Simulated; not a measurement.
# Sr4Cu2O6, r2SCAN +U: a self-consistent calculation at fixed positions

Program: an electronic-structure code (development build), plane waves with its own PAW datasets. The cell matches entry 2002247 of the Crystallography Open Database, at 1.040 times its volume per atom.

## Input

Lengths are in Å, energies in eV and positions fractional. Keys for the starting density, mixing and convergence are left out.

```yaml
crystal:
  lattice:
    - [0.0, 0.0, 3.53135304]
    - [-12.85675963, 3.96403245, 0.0]
    - [6.42837981, 1.98201622, -1.76567652]
  atoms:
    - { symbol: Sr, position: [0.4262, 0.0738, 0.8524] }
    - { symbol: Sr, position: [0.9262, 0.5738, 0.8524] }
    - { symbol: Sr, position: [0.0738, 0.4262, 0.1476] }
    - { symbol: Sr, position: [0.5738, 0.9262, 0.1476] }
    - { symbol: Cu, position: [0.25, 0.25, 0.5], spin: 1.0 }
    - { symbol: Cu, position: [0.75, 0.75, 0.5], spin: -1.0 }
    - { symbol: O, position: [0.327, 0.173, 0.654] }
    - { symbol: O, position: [0.827, 0.673, 0.654] }
    - { symbol: O, position: [0.173, 0.327, 0.346] }
    - { symbol: O, position: [0.673, 0.827, 0.346] }
    - { symbol: O, position: [0.0, 0.0, 0.0] }
    - { symbol: O, position: [0.5, 0.5, 0.0] }
kpoints:
  mp_grid: { grid: [6, 3, 5], shift: [0.5, 0.5, 0.0] }
magnetization:
  spin_polarized: true
scf:
  occupations: { method: gaussian, width: 0.1179 }
hamiltonian:
  pseudopotentials: { kind: paw }
  xc: r2scan
  hubbard: { projectors: atomic, sites: [{ species: Cu, l: d, u_eff: 4.42 }] }
basis:
  ecutwfc: 500
```

## Result

- Free energy: -30905.1632 eV per cell, -2575.4303 eV per atom (its zero depends on the PAW datasets)
- Energy extrapolated to zero smearing: -30905.1632 eV per cell
- Valence electrons: 114
- k-points at the start of the run: 45
- Spin: collinear
- Total spin moment of the cell: about 0.0 μB

Electrons near each atom are the smooth valence density's integral over a sphere (radii in Å: Sr 1.40, Cu 1.40, O 0.95). The spheres may overlap, only waves up to 11 Å⁻¹ are summed, and the values aren't ionic charges. The spin moments are the program's own, from other spheres that don't overlap.

| Atom | Electrons | Spin moment, μB |
|---|---|---|
| Sr 1 | 8.09 | 0.00 |
| Sr 2 | 8.09 | 0.00 |
| Sr 3 | 8.09 | 0.00 |
| Sr 4 | 8.09 | 0.00 |
| Cu 5 | 18.95 | 0.47 |
| Cu 6 | 18.95 | -0.47 |
| O 7 | 5.65 | 0.08 |
| O 8 | 5.65 | -0.08 |
| O 9 | 5.65 | 0.08 |
| O 10 | 5.65 | -0.08 |
| O 11 | 5.69 | 0.00 |
| O 12 | 5.69 | 0.00 |

Long-wave Fourier components of the smooth valence density, as its integral over the cell times exp(-iG·r), in electrons:

| h k l | d, Å | Re | Im |
|---|---|---|---|
| 0 2 -1 | 6.428 | 29.6 | 0.00 |
| 0 2 0 | 3.788 | -18.8 | 0.00 |
| 0 0 1 | 3.788 | -18.8 | 0.00 |
| 1 1 -1 | 3.405 | 38.6 | 0.00 |
| 1 -1 0 | 3.405 | 38.6 | 0.00 |
| 0 4 -2 | 3.214 | 7.77 | 0.00 |
| 0 4 -1 | 2.910 | -18.9 | 0.00 |
| 0 2 -2 | 2.910 | -18.9 | 0.00 |
| 1 3 -2 | 2.725 | 35.1 | 0.00 |
| 1 -3 1 | 2.725 | 35.1 | 0.00 |
| 1 1 0 | 2.637 | -51.3 | 0.00 |
| 1 -1 -1 | 2.637 | -51.3 | 0.00 |
| 1 3 -1 | 2.439 | -8.89 | 0.00 |
| 1 -3 0 | 2.439 | -8.89 | 0.00 |

This state isn't known to be the ground state.
